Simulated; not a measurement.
# Pt4Ge2Pb4, PBEsol: a self-consistent calculation at fixed positions

Program: an electronic-structure code (development build), plane waves with its own PAW datasets. The cell is a known structure type with other elements put in, at an estimated volume. It was generated, and needn't be a real material.

## Input

Lengths are in Å, energies in eV and positions fractional. Keys for the starting density, mixing and convergence are left out.

```yaml
crystal:
  lattice:
    - [4.986527, 2.921163, 0.0]
    - [4.986527, -2.921163, 0.0]
    - [1.722032, 0.0, -8.012088]
  atoms:
    - { symbol: Pt, position: [0.25906, 0.99462, 0.9992] }
    - { symbol: Pt, position: [0.00538, 0.74094, 0.5008] }
    - { symbol: Pt, position: [0.74094, 0.00538, 0.0008] }
    - { symbol: Pt, position: [0.99462, 0.25906, 0.4992] }
    - { symbol: Ge, position: [0.1215, 0.8785, 0.75] }
    - { symbol: Ge, position: [0.8785, 0.1215, 0.25] }
    - { symbol: Pb, position: [0.4777, 0.2181, 0.6537] }
    - { symbol: Pb, position: [0.7819, 0.5223, 0.8463] }
    - { symbol: Pb, position: [0.5223, 0.7819, 0.3463] }
    - { symbol: Pb, position: [0.2181, 0.4777, 0.1537] }
kpoints:
  mp_grid: { grid: [4, 4, 3], shift: [0.5, 0.5, 0.0] }
magnetization:
  spin_polarized: false
scf:
  occupations: { method: fermi_dirac }
  lower_state_search: "off"
hamiltonian:
  pseudopotentials: { kind: paw }
  xc: pbesol
basis:
  ecutwfc: 420
```

## Result

- Free energy: -105063.3964 eV per cell, -10506.3396 eV per atom (its zero depends on the PAW datasets)
- Energy extrapolated to zero smearing: -105063.3066 eV per cell
- Valence electrons: 156
- k-points at the start of the run: 16
- Spin: not polarised

Electrons near each atom are the smooth valence density's integral over a sphere (radii in Å: Pt 1.40, Ge 1.40, Pb 1.40). The spheres may overlap, only waves up to 11 Å⁻¹ are summed, and the values aren't ionic charges.

| Atom | Electrons |
|---|---|
| Pt 1 | 16.90 |
| Pt 2 | 16.90 |
| Pt 3 | 16.90 |
| Pt 4 | 16.90 |
| Ge 5 | 12.85 |
| Ge 6 | 12.85 |
| Pb 7 | 11.90 |
| Pb 8 | 11.90 |
| Pb 9 | 11.90 |
| Pb 10 | 11.90 |

Long-wave Fourier components of the smooth valence density, as its integral over the cell times exp(-iG·r), in electrons:

| h k l | d, Å | Re | Im |
|---|---|---|---|
| 0 1 0 | 5.011 | 28.2 | 0.00 |
| 1 0 0 | 5.011 | 28.2 | 0.00 |
| 1 1 0 | 4.875 | 8.04 | 0.00 |
| 0 1 1 | 4.471 | 14.3 | 0.00 |
| 1 0 1 | 4.471 | -14.3 | 0.00 |
| 0 1 -1 | 4.056 | 17.8 | 0.00 |
| 1 0 -1 | 4.056 | -17.8 | 0.00 |
| 0 0 2 | 4.006 | 18.2 | 0.00 |
| 1 1 2 | 3.474 | 12.8 | 0.00 |
| 0 1 2 | 3.308 | -4.75 | 0.00 |
| 1 0 2 | 3.308 | -4.75 | 0.00 |
| 0 1 -2 | 2.976 | 25.8 | 0.00 |
| 1 0 -2 | 2.976 | 25.8 | 0.00 |
| 1 -1 0 | 2.921 | -4.67 | 0.00 |

This state isn't known to be the ground state.
